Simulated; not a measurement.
# Bi2Mg2Ba, PBEsol: a self-consistent calculation at fixed positions

Program: an electronic-structure code (development build), plane waves with its own PAW datasets. The cell is a known structure type with other elements put in, at an estimated volume, with no exact symmetry. It was generated, and needn't be a real material.

## Input

Lengths are in Å, energies in eV and positions fractional. Keys for the starting density, mixing and convergence are left out.

```yaml
crystal:
  lattice:
    - [2.44839585, 4.27734209, -0.07614698]
    - [-2.52599804, 4.32214619, -0.02105288]
    - [-0.09318433, -0.09491658, 8.44870635]
  atoms:
    - { symbol: Bi, position: [0.329155, 0.387052, 0.264767] }
    - { symbol: Bi, position: [0.664506, 0.707867, 0.752405] }
    - { symbol: Mg, position: [0.381685, 0.292303, 0.636289] }
    - { symbol: Mg, position: [0.595906, 0.675661, 0.391522] }
    - { symbol: Ba, position: [0.965113, 0.051194, 0.010415] }
kpoints:
  mp_grid: { grid: [4, 4, 2], shift: [0.5, 0.5, 0.0] }
magnetization:
  spin_polarized: false
scf:
  occupations: { method: fermi_dirac }
  lower_state_search: "off"
hamiltonian:
  pseudopotentials: { kind: paw }
  xc: pbesol
basis:
  ecutwfc: 420
```

## Result

- Free energy: -34173.2595 eV per cell, -6834.6519 eV per atom (its zero depends on the PAW datasets)
- Energy extrapolated to zero smearing: -34173.2588 eV per cell
- Valence electrons: 60
- k-points at the start of the run: 16
- Spin: not polarised

Electrons near each atom are the smooth valence density's integral over a sphere (radii in Å: Bi 1.40, Mg 1.40, Ba 1.40). The spheres may overlap, only waves up to 11 Å⁻¹ are summed, and the values aren't ionic charges.

| Atom | Electrons |
|---|---|
| Bi 1 | 13.01 |
| Bi 2 | 13.01 |
| Mg 3 | 8.79 |
| Mg 4 | 8.84 |
| Ba 5 | 7.34 |

Long-wave Fourier components of the smooth valence density, as the integral over the cell of the density times exp(-iG·r), in electrons:

| h k l | d, Å | Re | Im |
|---|---|---|---|
| 0 0 1 | 8.445 | -6.05 | 0.66 |
| 0 1 0 | 4.339 | -11.5 | 1.08 |
| 1 1 0 | 4.298 | -9.00 | 1.44 |
| 1 0 0 | 4.271 | -17.8 | 0.11 |
| 0 0 2 | 4.223 | -15.3 | 1.49 |
| 0 1 1 | 3.872 | 3.13 | 4.03 |
| 1 1 -1 | 3.867 | 1.26 | 7.17 |
| 1 0 -1 | 3.859 | 24.4 | 3.01 |
| 0 1 -1 | 3.847 | 15.6 | -6.61 |
| 1 1 1 | 3.796 | 14.7 | -7.24 |
| 1 0 1 | 3.765 | 3.42 | 1.04 |
| 1 0 -2 | 3.050 | 18.3 | 4.11 |
| 1 1 -2 | 3.047 | -0.79 | -6.04 |
| 0 1 2 | 3.038 | -1.40 | -4.35 |

This state isn't known to be the ground state.
